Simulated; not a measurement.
# Ti6Hg2, a composed functional: a self-consistent calculation at fixed positions

Program: an electronic-structure code (development build), plane waves with its own PAW datasets. The cell is strained, with displaced atoms. It was generated, and needn't be a real material.

## Input

Lengths are in Å, energies in eV and positions fractional. Keys for the starting density, mixing and convergence are left out.

```yaml
crystal:
  lattice:
    - [5.210262, 0.00948, -0.194657]
    - [0.00948, 5.27899, 0.127543]
    - [-0.194657, 0.127543, 5.312423]
  atoms:
    - { symbol: Ti, position: [0.258879, 0.985975, 0.497855] }
    - { symbol: Ti, position: [0.522482, 0.739435, 0.984017] }
    - { symbol: Ti, position: [0.760587, 0.973213, 0.510042] }
    - { symbol: Ti, position: [0.461147, 0.212846, 0.993738] }
    - { symbol: Ti, position: [0.000241, 0.507784, 0.767977] }
    - { symbol: Ti, position: [0.007228, 0.521953, 0.236236] }
    - { symbol: Hg, position: [0.997546, 0.966722, 0.005426] }
    - { symbol: Hg, position: [0.49523, 0.506814, 0.525691] }
kpoints:
  mp_grid: { grid: [4, 4, 4], shift: [0.5, 0.5, 0.5] }
magnetization:
  spin_polarized: false
scf:
  occupations: { method: cold, width: 0.0591 }
  lower_state_search: "off"
hamiltonian:
  pseudopotentials: { kind: paw }
  xc: { exchange: { rpbe: 0.7, b88: 0.3 }, correlation: pbe }
basis:
  ecutwfc: 420
```

## Result

- Free energy: -42698.4005 eV per cell, -5337.3001 eV per atom (its zero depends on the PAW datasets)
- Energy extrapolated to zero smearing: -42698.4024 eV per cell
- Valence electrons: 112
- k-points at the start of the run: 32
- Spin: not polarised

Electrons near each atom are the smooth valence density's integral over a sphere (radii in Å: Ti 1.40, Hg 1.40). The spheres may overlap, only waves up to 11 Å⁻¹ are summed, and the values aren't ionic charges.

| Atom | Electrons |
|---|---|
| Ti 1 | 10.88 |
| Ti 2 | 10.93 |
| Ti 3 | 10.86 |
| Ti 4 | 10.84 |
| Ti 5 | 10.90 |
| Ti 6 | 10.90 |
| Hg 7 | 18.94 |
| Hg 8 | 18.85 |

Long-wave Fourier components of the smooth valence density, as its integral over the cell times exp(-iG·r), in electrons:

| h k l | d, Å | Re | Im |
|---|---|---|---|
| 0 0 1 | 5.297 | 2.16 | 4.05 |
| 0 1 0 | 5.274 | 1.21 | 8.97 |
| 1 0 0 | 5.200 | 0.47 | -1.72 |
| 1 0 -1 | 3.856 | 15.2 | 3.85 |
| 0 1 1 | 3.831 | 11.8 | -1.92 |
| 1 1 0 | 3.715 | 6.68 | 4.07 |
| 1 -1 0 | 3.691 | 14.4 | -3.26 |
| 0 1 -1 | 3.650 | 11.1 | 2.95 |
| 1 0 1 | 3.580 | 12.6 | -4.10 |
| 1 -1 -1 | 3.159 | 0.99 | -5.49 |
| 1 1 -1 | 3.068 | -6.14 | 1.14 |
| 1 1 1 | 3.015 | -4.03 | 3.60 |
| 1 -1 1 | 2.913 | -2.06 | -1.52 |
| 0 0 2 | 2.648 | 35.0 | -2.78 |

This state isn't known to be the ground state.
